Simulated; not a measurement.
# Lu2Na2S4, RPBE: a self-consistent calculation at fixed positions

Program: an electronic-structure code (development build), plane waves with its own PAW datasets. The cell is a crystal's, with a point defect. It was generated, and needn't be a real material.

## Input

Lengths are in Å, energies in eV and positions fractional. Keys for the starting density, mixing and convergence are left out.

```yaml
crystal:
  lattice:
    - [5.828141, 3.329787, -0.027896]
    - [-1.942371, 3.329195, 0.014046]
    - [-0.035834, -2.212567, 6.780217]
  atoms:
    - { symbol: Lu, position: [0.242524, 0.745313, 0.522037] }
    - { symbol: Na, position: [0.734787, 0.260661, 0.486484] }
    - { symbol: Na, position: [0.992975, 0.985901, 0.006138] }
    - { symbol: Lu, position: [0.485206, 0.506802, 0.992096] }
    - { symbol: S, position: [0.145784, 0.324593, 0.723509] }
    - { symbol: S, position: [0.620079, 0.877723, 0.777266] }
    - { symbol: S, position: [0.404571, 0.115852, 0.273755] }
    - { symbol: S, position: [0.865424, 0.65736, 0.291509] }
kpoints:
  mp_grid: { grid: [3, 5, 3], shift: [0.5, 0.0, 0.0] }
magnetization:
  spin_polarized: false
scf:
  occupations: { method: fermi_dirac }
  lower_state_search: "off"
hamiltonian:
  pseudopotentials: { kind: paw }
  xc: rpbe
basis:
  ecutwfc: 420
```

## Result

- Free energy: -36102.6312 eV per cell, -4512.8289 eV per atom (its zero depends on the PAW datasets)
- Energy extrapolated to zero smearing: -36102.6311 eV per cell
- Valence electrons: 92
- k-points at the start of the run: 23
- Spin: not polarised

Electrons near each atom are the smooth valence density's integral over a sphere (radii in Å: Lu 1.40, Na 1.40, S 1.32). The spheres may overlap, only waves up to 11 Å⁻¹ are summed, and the values aren't ionic charges.

| Atom | Electrons |
|---|---|
| Lu 1 | 22.86 |
| Na 2 | 8.49 |
| Na 3 | 8.25 |
| Lu 4 | 22.76 |
| S 5 | 5.53 |
| S 6 | 5.43 |
| S 7 | 5.40 |
| S 8 | 5.36 |

Long-wave Fourier components of the smooth valence density, as its integral over the cell times exp(-iG·r), in electrons:

| h k l | d, Å | Re | Im |
|---|---|---|---|
| 0 0 1 | 6.782 | -1.97 | 3.17 |
| 1 0 0 | 6.614 | -15.4 | -15.6 |
| 1 0 -1 | 5.199 | -20.1 | 13.4 |
| 1 0 1 | 4.377 | -9.27 | 10.6 |
| 0 1 0 | 3.714 | -11.2 | 13.2 |
| 0 1 -1 | 3.700 | -7.95 | -8.63 |
| 0 0 2 | 3.391 | 37.4 | 0.11 |
| 1 -1 0 | 3.316 | 1.19 | 0.58 |
| 2 0 0 | 3.307 | 0.00 | 0.88 |
| 1 1 -1 | 3.284 | 0.09 | -2.30 |
| 1 0 -2 | 3.251 | -1.63 | -7.97 |
| 2 0 -1 | 3.195 | 37.2 | 8.23 |
| 1 -1 1 | 3.177 | 36.8 | 4.61 |
| 1 1 0 | 3.166 | 37.1 | 3.54 |

This state isn't known to be the ground state.
